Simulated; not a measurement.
# F2Ba2O2Pd, PBE +U with spin-orbit coupling: a self-consistent calculation at fixed positions

Program: an electronic-structure code (development build), plane waves with its own PAW datasets. The cell is strained, with displaced atoms. It was generated, and needn't be a real material.

## Input

Lengths are in Å, energies in eV and positions fractional. Keys for the starting density, mixing and convergence are left out.

```yaml
crystal:
  lattice:
    - [0.031192, 4.102412, -0.033252]
    - [4.117169, 0.031192, -0.033848]
    - [2.131603, 2.123213, -6.861301]
  atoms:
    - { symbol: F, position: [0.776896, 0.321412, 0.481366] }
    - { symbol: F, position: [0.228733, 0.772453, 0.532057] }
    - { symbol: Ba, position: [0.409913, 0.324637, 0.311221] }
    - { symbol: Ba, position: [0.690981, 0.690825, 0.724723] }
    - { symbol: O, position: [0.469089, 0.994005, 0.024843] }
    - { symbol: O, position: [0.985139, 0.486765, 0.018288] }
    - { symbol: Pd, position: [0.024843, 0.031295, 0.970367], spin: 1, spin_axis: [0.28452, 0.2834, -0.91582] }
kpoints:
  mp_grid: { grid: [5, 5, 3], shift: [0.5, 0.0, 0.0] }
magnetization:
  noncollinear: true
  spin_orbit: true
scf:
  occupations: { method: fermi_dirac }
hamiltonian:
  pseudopotentials: { kind: paw_fr }
  xc: pbe
  hubbard:
    projectors: all-electron-ortho-atomic
    sites: [{ species: Pd, l: d, u_eff: 1.56 }]
basis:
  ecutwfc: 420
```

## Result

- Free energy: -21640.2770 eV per cell, -3091.4681 eV per atom (its zero depends on the PAW datasets)
- Energy extrapolated to zero smearing: -21640.2659 eV per cell
- Valence electrons: 64
- k-points at the start of the run: 75
- Spin: spinor wavefunctions, with every site's spin moment under 0.01 μB

Electrons near each atom are the smooth valence density's integral over a sphere (radii in Å: F 0.96, Ba 1.40, O 0.95, Pd 1.40). The spheres may overlap, only waves up to 11 Å⁻¹ are summed, and the values aren't ionic charges.

| Atom | Electrons |
|---|---|
| F 1 | 6.77 |
| F 2 | 6.79 |
| Ba 3 | 7.53 |
| Ba 4 | 7.51 |
| O 5 | 5.60 |
| O 6 | 5.61 |
| Pd 7 | 17.46 |

Eigenvalues of the Hubbard occupation matrices (spin and orbital together):

- Pd 7 4d: 0.54 0.54 0.95 0.95 0.97 0.97 0.98 0.98 0.99 0.99

Long-wave Fourier components of the smooth valence density, as the integral over the cell of the density times exp(-iG·r), in electrons:

| h k l | d, Å | Re | Im |
|---|---|---|---|
| 0 0 1 | 6.826 | 10.1 | 2.51 |
| 0 1 1 | 3.959 | 5.64 | 0.81 |
| 1 0 1 | 3.946 | 8.35 | 2.64 |
| 0 1 0 | 3.923 | 7.32 | -2.21 |
| 1 0 0 | 3.911 | 9.17 | -0.69 |
| 0 0 2 | 3.413 | 25.0 | 2.72 |
| 0 1 2 | 3.078 | 19.0 | -0.76 |
| 1 0 2 | 3.072 | 15.5 | -0.81 |
| 0 1 -1 | 3.028 | 21.1 | -4.83 |
| 1 0 -1 | 3.023 | 14.1 | -5.94 |
| 1 1 1 | 2.928 | -1.93 | -1.74 |
| 1 -1 0 | 2.884 | -1.87 | -4.88 |
| 1 1 2 | 2.713 | 11.6 | -2.97 |
| 1 1 0 | 2.668 | 8.88 | -7.52 |

This state isn't known to be the ground state.
